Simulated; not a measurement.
# FeAlF5, r2SCAN: a self-consistent calculation at fixed positions

Program: an electronic-structure code (development build), plane waves with its own PAW datasets. The cell is strained, with displaced atoms. It was generated, and needn't be a real material.

## Input

Lengths are in Å, energies in eV and positions fractional. Keys for the starting density, mixing and convergence are left out.

```yaml
crystal:
  lattice:
    - [-0.015447, 0.009818, 3.512928]
    - [3.585949, -2.976792, 1.731776]
    - [3.666081, 3.054261, -1.764033]
  atoms:
    - { symbol: Fe, position: [0.978086, 0.004493, 0.987234] }
    - { symbol: Al, position: [0.009953, 0.491761, 0.511885] }
    - { symbol: F, position: [0.023921, 0.729509, 0.750233] }
    - { symbol: F, position: [0.995921, 0.276013, 0.267079] }
    - { symbol: F, position: [0.485989, 0.514257, 0.488751] }
    - { symbol: F, position: [0.689152, 0.776237, 0.201162] }
    - { symbol: F, position: [0.287685, 0.197209, 0.801215] }
kpoints:
  mp_grid: { grid: [6, 4, 4], shift: [0.5, 0.0, 0.0] }
magnetization:
  spin_polarized: false
scf:
  occupations: { method: gaussian, width: 0.0589 }
  lower_state_search: "off"
hamiltonian:
  pseudopotentials: { kind: paw }
  xc: r2scan
basis:
  ecutwfc: 500
```

## Result

- Free energy: -9080.2266 eV per cell, -1297.1752 eV per atom (its zero depends on the PAW datasets)
- Energy extrapolated to zero smearing: -9080.2266 eV per cell
- Valence electrons: 54
- k-points at the start of the run: 48
- Spin: not polarised

Electrons near each atom are the smooth valence density's integral over a sphere (radii in Å: Fe 1.40, Al 1.40, F 0.96). The spheres may overlap, only waves up to 11 Å⁻¹ are summed, and the values aren't ionic charges.

| Atom | Electrons |
|---|---|
| Fe 1 | 15.54 |
| Al 2 | 5.80 |
| F 3 | 6.86 |
| F 4 | 6.85 |
| F 5 | 6.89 |
| F 6 | 6.79 |
| F 7 | 6.81 |

Long-wave Fourier components of the smooth valence density, as its integral over the cell times exp(-iG·r), in electrons:

| h k l | d, Å | Re | Im |
|---|---|---|---|
| 0 0 1 | 4.690 | 9.03 | 0.67 |
| 0 1 0 | 4.593 | 7.04 | 0.44 |
| 0 1 1 | 3.625 | 19.0 | 2.27 |
| 1 0 -1 | 3.172 | 3.96 | -0.12 |
| 1 1 0 | 3.150 | 4.95 | -0.45 |
| 1 0 0 | 3.044 | 13.9 | 0.14 |
| 1 1 -1 | 3.029 | 14.6 | 0.01 |
| 0 1 -1 | 3.020 | 18.9 | -2.49 |
| 1 0 -2 | 2.346 | -6.99 | -0.68 |
| 0 0 2 | 2.345 | -2.56 | 3.35 |
| 1 1 1 | 2.335 | -7.65 | 2.28 |
| 1 -1 -1 | 2.328 | -6.09 | 0.24 |
| 1 2 0 | 2.304 | -5.64 | 1.68 |
| 0 2 0 | 2.296 | -2.63 | -2.38 |

This state isn't known to be the ground state.
